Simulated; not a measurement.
# Rb2CuS8Ga4, PBE: a self-consistent calculation at fixed positions

Program: an electronic-structure code (development build), plane waves with its own PAW datasets. The cell is a crystal's, with a point defect. It was generated, and needn't be a real material.

## Input

Lengths are in Å, energies in eV and positions fractional. Keys for the starting density, mixing and convergence are left out.

```yaml
crystal:
  lattice:
    - [3.836308, -0.037611, -0.12977]
    - [1.982517, -6.657242, -0.100057]
    - [0.449832, -0.071244, -13.920167]
  atoms:
    - { symbol: Rb, position: [0.108373, 0.779513, 0.753242] }
    - { symbol: Rb, position: [0.885864, 0.21545, 0.24359] }
    - { symbol: Cu, position: [0.155764, 0.686501, 0.252009] }
    - { symbol: S, position: [0.997204, 0.995404, 0.995914] }
    - { symbol: S, position: [0.977064, 0.002861, 0.502616] }
    - { symbol: Ga, position: [0.377954, 0.256625, 0.931173] }
    - { symbol: Ga, position: [0.648505, 0.721196, 0.434703] }
    - { symbol: Ga, position: [0.631223, 0.731934, 0.06152] }
    - { symbol: Ga, position: [0.368675, 0.271324, 0.562953] }
    - { symbol: S, position: [0.434712, 0.140625, 0.746034] }
    - { symbol: S, position: [0.571363, 0.857458, 0.248516] }
    - { symbol: S, position: [0.240894, 0.47617, 0.398472] }
    - { symbol: S, position: [0.741631, 0.529979, 0.884282] }
    - { symbol: S, position: [0.744516, 0.526844, 0.610955] }
    - { symbol: S, position: [0.240107, 0.486059, 0.110708] }
kpoints:
  mp_grid: { grid: [5, 3, 2], shift: [0.0, 0.5, 0.0] }
magnetization:
  spin_polarized: false
scf:
  occupations: { method: gaussian, width: 0.0144 }
  lower_state_search: "off"
hamiltonian:
  pseudopotentials: { kind: paw }
  xc: pbe
basis:
  ecutwfc: 420
```

## Result

- Free energy: -35513.4529 eV per cell, -2367.5635 eV per atom (its zero depends on the PAW datasets)
- Energy extrapolated to zero smearing: -35513.4519 eV per cell
- Valence electrons: 137
- k-points at the start of the run: 16
- Spin: not polarised

Electrons near each atom are the smooth valence density's integral over a sphere (radii in Å: Rb 1.40, Cu 1.40, S 1.32, Ga 1.40). The spheres may overlap, only waves up to 11 Å⁻¹ are summed, and the values aren't ionic charges.

| Atom | Electrons |
|---|---|
| Rb 1 | 7.52 |
| Rb 2 | 7.51 |
| Cu 3 | 18.74 |
| S 4 | 5.11 |
| S 5 | 5.09 |
| Ga 6 | 11.53 |
| Ga 7 | 11.63 |
| Ga 8 | 11.60 |
| Ga 9 | 11.59 |
| S 10 | 5.05 |
| S 11 | 5.38 |
| S 12 | 5.27 |
| S 13 | 5.09 |
| S 14 | 5.12 |
| S 15 | 5.25 |

Long-wave Fourier components of the smooth valence density, as its integral over the cell times exp(-iG·r), in electrons:

| h k l | d, Å | Re | Im |
|---|---|---|---|
| 0 0 1 | 13.896 | -0.20 | -17.6 |
| 0 0 2 | 6.948 | 3.58 | 0.77 |
| 0 1 0 | 6.637 | -13.0 | 17.0 |
| 0 1 1 | 6.011 | 28.1 | 7.72 |
| 0 1 -1 | 5.967 | -24.0 | -6.44 |
| 0 1 2 | 4.822 | -0.37 | -15.3 |
| 0 1 -2 | 4.777 | 1.17 | -15.1 |
| 0 0 3 | 4.632 | -1.73 | 17.0 |
| 0 1 3 | 3.816 | 26.6 | -1.69 |
| 0 1 -3 | 3.782 | -24.4 | 6.35 |
| 1 1 0 | 3.698 | -10.6 | 14.4 |
| 1 0 0 | 3.661 | -8.78 | -11.1 |
| 1 1 1 | 3.634 | 1.10 | -9.67 |
| 1 0 1 | 3.594 | -1.67 | -9.79 |

This state isn't known to be the ground state.
